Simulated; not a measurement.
# Ge2Hf2O8, r2SCAN: a self-consistent calculation at fixed positions

Program: an electronic-structure code (development build), plane waves with its own PAW datasets. The cell is a slab in vacuum. It was generated, and needn't be a real material.

## Input

Lengths are in Å, energies in eV and positions fractional. Keys for the starting density, mixing and convergence are left out.

```yaml
crystal:
  lattice:
    - [6.382315, 0.0, 0.0]
    - [-2.532515, 5.828675, 0.0]
    - [0.0, 0.0, 19.38860429]
  atoms:
    - { symbol: Ge, position: [0.374345, 0.35319, 0.54375321] }
    - { symbol: Ge, position: [0.36952, 0.87515, 0.45314072] }
    - { symbol: Hf, position: [0.894139, 0.880555, 0.5439674] }
    - { symbol: Hf, position: [0.868369, 0.375907, 0.45132215] }
    - { symbol: O, position: [0.515907, 0.679278, 0.56159815] }
    - { symbol: O, position: [0.832189, 0.513369, 0.55748964] }
    - { symbol: O, position: [0.082748, 0.230693, 0.5294865] }
    - { symbol: O, position: [0.258478, 0.931579, 0.5352838] }
    - { symbol: O, position: [0.246543, 0.589098, 0.43840185] }
    - { symbol: O, position: [0.913254, 0.727671, 0.44839842] }
    - { symbol: O, position: [0.685885, 0.008932, 0.46701012] }
    - { symbol: O, position: [0.517817, 0.349024, 0.46538264] }
kpoints:
  mp_grid: { grid: [3, 3, 1], shift: [0.0, 0.0, 0.0] }
magnetization:
  spin_polarized: false
scf:
  occupations: { method: gaussian, width: 0.0425 }
  lower_state_search: "off"
hamiltonian:
  pseudopotentials: { kind: paw }
  xc: r2scan
efield:
  axis: 3
  dipole_correction: true
basis:
  ecutwfc: 500
```

## Result

- Free energy: -44619.7069 eV per cell, -3718.3089 eV per atom (its zero depends on the PAW datasets)
- Energy extrapolated to zero smearing: -44619.7037 eV per cell
- Valence electrons: 128
- k-points at the start of the run: 5
- Spin: not polarised

Electrons near each atom are the smooth valence density's integral over a sphere (radii in Å: Ge 1.40, Hf 1.40, O 0.95). The spheres may overlap, only waves up to 11 Å⁻¹ are summed, and the values aren't ionic charges.

| Atom | Electrons |
|---|---|
| Ge 1 | 13.80 |
| Ge 2 | 13.88 |
| Hf 3 | 23.87 |
| Hf 4 | 23.76 |
| O 5 | 5.57 |
| O 6 | 5.55 |
| O 7 | 5.82 |
| O 8 | 5.65 |
| O 9 | 5.74 |
| O 10 | 5.65 |
| O 11 | 5.71 |
| O 12 | 5.69 |

Long-wave Fourier components of the smooth valence density, as its integral over the cell times exp(-iG·r), in electrons:

| h k l | d, Å | Re | Im |
|---|---|---|---|
| 0 0 1 | 19.389 | -121 | -0.85 |
| 0 0 2 | 9.694 | 103 | 1.48 |
| 0 0 3 | 6.463 | -75.4 | -1.75 |
| 1 0 0 | 5.854 | 15.0 | 13.2 |
| 0 1 0 | 5.829 | -4.13 | 4.86 |
| 1 0 1 | 5.604 | -13.6 | -12.4 |
| 1 0 -1 | 5.604 | -15.0 | -12.5 |
| 0 1 1 | 5.582 | -0.17 | 0.47 |
| 0 1 -1 | 5.582 | 6.67 | -8.71 |
| 1 -1 0 | 5.325 | 0.53 | -6.23 |
| 1 -1 1 | 5.135 | 0.01 | 25.3 |
| 1 -1 -1 | 5.135 | -1.65 | -13.3 |
| 1 0 2 | 5.011 | 10.6 | 10.0 |
| 1 0 -2 | 5.011 | 13.8 | 10.8 |

This state isn't known to be the ground state.
